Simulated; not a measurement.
# W4TbZr, PBE: a self-consistent calculation at fixed positions

Program: an electronic-structure code (development build), plane waves with its own PAW datasets. The cell is a crystal's, with a point defect. It was generated, and needn't be a real material.

## Input

Lengths are in Å, energies in eV and positions fractional. Keys for the starting density, mixing and convergence are left out.

```yaml
crystal:
  lattice:
    - [0.010294, 3.987893, 4.022856]
    - [3.891429, 0.104181, 3.92897]
    - [4.025808, 4.028386, -0.030199]
  symmetry: { detect: false, time_reversal: true }
  atoms:
    - { symbol: W, position: [0.610813, 0.627755, 0.645205], spin: 1.0 }
    - { symbol: W, position: [0.117788, 0.68894, 0.572946], spin: 1.0 }
    - { symbol: W, position: [0.648597, 0.602681, 0.118362], spin: 1.0 }
    - { symbol: W, position: [0.630977, 0.082692, 0.631168], spin: 1.0 }
    - { symbol: Tb, position: [0.971809, 0.995439, 0.997734], spin: 6.0 }
    - { symbol: Zr, position: [0.245223, 0.238063, 0.280308] }
kpoints:
  mp_grid: { grid: [4, 4, 4], shift: [0.0, 0.5, 0.0] }
magnetization:
  spin_polarized: true
scf:
  occupations: { method: fermi_dirac, width: 0.042 }
  lower_state_search: "off"
hamiltonian:
  pseudopotentials: { kind: paw }
  xc: pbe
basis:
  ecutwfc: 420
```

## Result

- Free energy: -55664.8776 eV per cell, -9277.4796 eV per atom (its zero depends on the PAW datasets)
- Energy extrapolated to zero smearing: -55664.8511 eV per cell
- Valence electrons: 87
- k-points at the start of the run: 32
- Spin: collinear
- Total spin moment of the cell: about 6.3 μB

Electrons near each atom are the smooth valence density's integral over a sphere (radii in Å: W 1.40, Tb 1.40, Zr 1.40). The spheres may overlap, only waves up to 11 Å⁻¹ are summed, and the values aren't ionic charges. The spin moments are the program's own, from other spheres that don't overlap.

| Atom | Electrons | Spin moment, μB |
|---|---|---|
| W 1 | 12.45 | -0.01 |
| W 2 | 12.49 | -0.02 |
| W 3 | 12.37 | 0.01 |
| W 4 | 12.61 | 0.01 |
| Tb 5 | 16.80 | 6.07 |
| Zr 6 | 9.89 | 0.03 |

Long-wave Fourier components of the smooth valence density, as its integral over the cell times exp(-iG·r), in electrons:

| h k l | d, Å | Re | Im |
|---|---|---|---|
| 0 0 1 | 4.659 | -1.99 | 5.29 |
| 1 1 1 | 4.612 | 2.45 | -4.69 |
| 1 0 0 | 4.595 | 1.29 | 9.77 |
| 0 1 0 | 4.452 | 5.12 | 10.1 |
| 1 1 0 | 3.989 | 7.64 | 1.20 |
| 1 0 1 | 3.954 | 2.36 | 3.18 |
| 0 1 1 | 3.950 | 0.12 | 1.21 |
| 1 0 -1 | 2.852 | 16.5 | 7.62 |
| 1 1 2 | 2.848 | 15.8 | 4.82 |
| 2 1 1 | 2.832 | 15.5 | 3.88 |
| 0 1 -1 | 2.785 | 14.5 | -4.86 |
| 1 2 1 | 2.763 | 15.6 | -1.50 |
| 1 -1 0 | 2.744 | 16.4 | -0.61 |
| 0 1 2 | 2.426 | 18.2 | 12.1 |

This state isn't known to be the ground state. An open f shell has many self-consistent states, and a run often ends in a higher one.
